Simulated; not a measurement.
# Sn8O16, PBE +U: a self-consistent calculation at fixed positions

Program: an electronic-structure code (development build), plane waves with its own PAW datasets. The cell is a crystal's, with a point defect. It was generated, and needn't be a real material.

## Input

Lengths are in Å, energies in eV and positions fractional. Keys for the starting density, mixing and convergence are left out.

```yaml
crystal:
  lattice:
    - [4.77629754, 4.77629754, 0.0]
    - [-4.77629754, 4.77629754, 0.0]
    - [0.0, 0.0, 6.30471276]
  atoms:
    - { symbol: Sn, position: [0.0, 0.00614104, 0.007832959] }
    - { symbol: Sn, position: [0.0, 0.00614104, 0.492167041] }
    - { symbol: Sn, position: [0.5, 0.5, 0.0] }
    - { symbol: Sn, position: [0.5, 0.5, 0.5] }
    - { symbol: Sn, position: [0.5, 0.0, 0.25] }
    - { symbol: Sn, position: [0.5, 0.0, 0.75] }
    - { symbol: Sn, position: [0.0, 0.5, 0.25] }
    - { symbol: Sn, position: [0.0, 0.490451961, 0.75] }
    - { symbol: O, position: [0.304, 0.0, 0.0] }
    - { symbol: O, position: [0.304, 0.0, 0.5] }
    - { symbol: O, position: [0.804, 0.5, 0.0] }
    - { symbol: O, position: [0.804, 0.5, 0.5] }
    - { symbol: O, position: [0.696, 0.0, 0.0] }
    - { symbol: O, position: [0.696, 0.0, 0.5] }
    - { symbol: O, position: [0.196, 0.5, 0.0] }
    - { symbol: O, position: [0.196, 0.5, 0.5] }
    - { symbol: O, position: [0.5, 0.696, 0.25] }
    - { symbol: O, position: [0.5, 0.696, 0.75] }
    - { symbol: O, position: [0.0, 0.196, 0.25] }
    - { symbol: O, position: [0.0, 0.196, 0.75] }
    - { symbol: O, position: [0.5, 0.304, 0.25] }
    - { symbol: O, position: [0.5, 0.304, 0.75] }
    - { symbol: O, position: [0.0, 0.804, 0.25] }
    - { symbol: O, position: [0.0, 0.804, 0.75], spin: 1.0 }
kpoints:
  mp_grid: { grid: [3, 3, 3], shift: [0.0, 0.0, 0.0] }
magnetization:
  spin_polarized: true
scf:
  occupations: { method: fermi_dirac, width: 0.0685 }
hamiltonian:
  pseudopotentials: { kind: paw }
  xc: pbe
  hubbard:
    projectors: all-electron-ortho-atomic
    sites: [{ species: O, l: p, u_eff: 7.53 }]
basis:
  ecutwfc: 420
total_charge: 1
```

## Result

- Free energy: -57237.4950 eV per cell, -2384.8956 eV per atom (its zero depends on the PAW datasets)
- Energy extrapolated to zero smearing: -57237.4950 eV per cell
- Valence electrons: 207
- k-points at the start of the run: 8
- Spin: collinear

Electrons near each atom are the smooth valence density's integral over a sphere (radii in Å: Sn 1.40, O 0.95). The spheres may overlap, only waves up to 11 Å⁻¹ are summed, and the values aren't ionic charges. The spin moments are the program's own, from other spheres that don't overlap.

| Atom | Electrons | Spin moment, μB |
|---|---|---|
| Sn 1 | 12.60 | 0.00 |
| Sn 2 | 12.60 | 0.00 |
| Sn 3 | 12.58 | 0.00 |
| Sn 4 | 12.58 | 0.00 |
| Sn 5 | 12.57 | 0.00 |
| Sn 6 | 12.58 | 0.00 |
| Sn 7 | 12.58 | 0.00 |
| Sn 8 | 12.60 | 0.00 |
| O 9 | 5.86 | 0.01 |
| O 10 | 5.86 | 0.01 |
| O 11 | 5.86 | 0.00 |
| O 12 | 5.86 | 0.00 |
| O 13 | 5.86 | 0.01 |
| O 14 | 5.86 | 0.01 |
| O 15 | 5.86 | 0.00 |
| O 16 | 5.86 | 0.00 |
| O 17 | 5.86 | 0.00 |
| O 18 | 5.86 | 0.00 |
| O 19 | 5.91 | 0.00 |
| O 20 | 5.88 | 0.00 |
| O 21 | 5.86 | 0.00 |
| O 22 | 5.86 | 0.00 |
| O 23 | 5.86 | 0.00 |
| O 24 | 5.55 | 0.84 |

Long-wave Fourier components of the smooth valence density, as its integral over the cell times exp(-iG·r), in electrons:

| h k l | d, Å | Re | Im |
|---|---|---|---|
| 0 1 0 | 6.755 | -0.13 | -1.87 |
| 1 0 0 | 6.755 | -0.33 | 0.00 |
| 0 0 1 | 6.305 | 0.00 | -1.44 |
| 1 1 0 | 4.776 | -0.10 | -1.71 |
| 1 -1 0 | 4.776 | -0.10 | 1.71 |
| 0 1 1 | 4.609 | 0.94 | -1.12 |
| 0 1 -1 | 4.609 | -0.94 | 1.12 |
| 1 0 1 | 4.609 | 0.00 | -1.34 |
| 1 0 -1 | 4.609 | 0.00 | 1.34 |
| 1 1 1 | 3.807 | 0.82 | -1.02 |
| 1 1 -1 | 3.807 | -0.82 | 1.02 |
| 1 -1 1 | 3.807 | -0.82 | -1.02 |
| 1 -1 -1 | 3.807 | 0.82 | 1.02 |
| 0 2 0 | 3.377 | 78.3 | -0.55 |

This state isn't known to be the ground state.
